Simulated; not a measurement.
# LaSi2Pd2, a composed functional: a self-consistent calculation at fixed positions

Program: an electronic-structure code (development build), plane waves with its own PAW datasets. The cell is a known structure type with other elements put in, at an estimated volume. It was generated, and needn't be a real material.

## Input

Lengths are in Å, energies in eV and positions fractional. Keys for the starting density, mixing and convergence are left out.

```yaml
crystal:
  lattice:
    - [0.0, 4.223941, 0.0]
    - [4.223941, 0.0, 0.0]
    - [2.11197, 2.11197, -4.957311]
  atoms:
    - { symbol: La, position: [0.0, 0.0, 0.0] }
    - { symbol: Si, position: [0.39, 0.39, 0.22] }
    - { symbol: Si, position: [0.61, 0.61, 0.78] }
    - { symbol: Pd, position: [0.75, 0.25, 0.5] }
    - { symbol: Pd, position: [0.25, 0.75, 0.5] }
kpoints:
  mp_grid: { grid: [5, 5, 4], shift: [0.5, 0.5, 0.0] }
magnetization:
  spin_polarized: false
scf:
  occupations: { method: methfessel_paxton, width: 0.1049 }
  lower_state_search: "off"
hamiltonian:
  pseudopotentials: { kind: paw }
  xc: { exchange: { rpbe: 0.54, b88: 0.46 }, correlation: pbe }
basis:
  ecutwfc: 420
```

## Result

- Free energy: -21518.6643 eV per cell, -4303.7329 eV per atom (its zero depends on the PAW datasets)
- Energy extrapolated to zero smearing: -21518.6646 eV per cell
- Valence electrons: 55
- k-points at the start of the run: 33
- Spin: not polarised

Electrons near each atom are the smooth valence density's integral over a sphere (radii in Å: La 1.40, Si 1.40, Pd 1.40). The spheres may overlap, only waves up to 11 Å⁻¹ are summed, and the values aren't ionic charges.

| Atom | Electrons |
|---|---|
| La 1 | 8.27 |
| Si 2 | 3.72 |
| Si 3 | 3.72 |
| Pd 4 | 17.46 |
| Pd 5 | 17.46 |

Long-wave Fourier components of the smooth valence density, as its integral over the cell times exp(-iG·r), in electrons:

| h k l | d, Å | Re | Im |
|---|---|---|---|
| 0 0 1 | 4.957 | -22.1 | 0.00 |
| 0 1 0 | 3.886 | 2.84 | 0.00 |
| 0 1 1 | 3.886 | 2.84 | 0.00 |
| 1 0 0 | 3.886 | 2.84 | 0.00 |
| 1 0 1 | 3.886 | 2.84 | 0.00 |
| 1 1 1 | 2.987 | -17.2 | 0.00 |
| 1 -1 0 | 2.987 | -17.2 | 0.00 |
| 0 1 2 | 2.603 | 3.56 | 0.00 |
| 0 1 -1 | 2.603 | 3.56 | 0.00 |
| 1 0 2 | 2.603 | 3.56 | 0.00 |
| 1 0 -1 | 2.603 | 3.56 | 0.00 |
| 1 1 0 | 2.558 | 23.3 | 0.00 |
| 1 1 2 | 2.558 | 23.3 | 0.00 |
| 1 -1 1 | 2.558 | 23.3 | 0.00 |

This state isn't known to be the ground state.
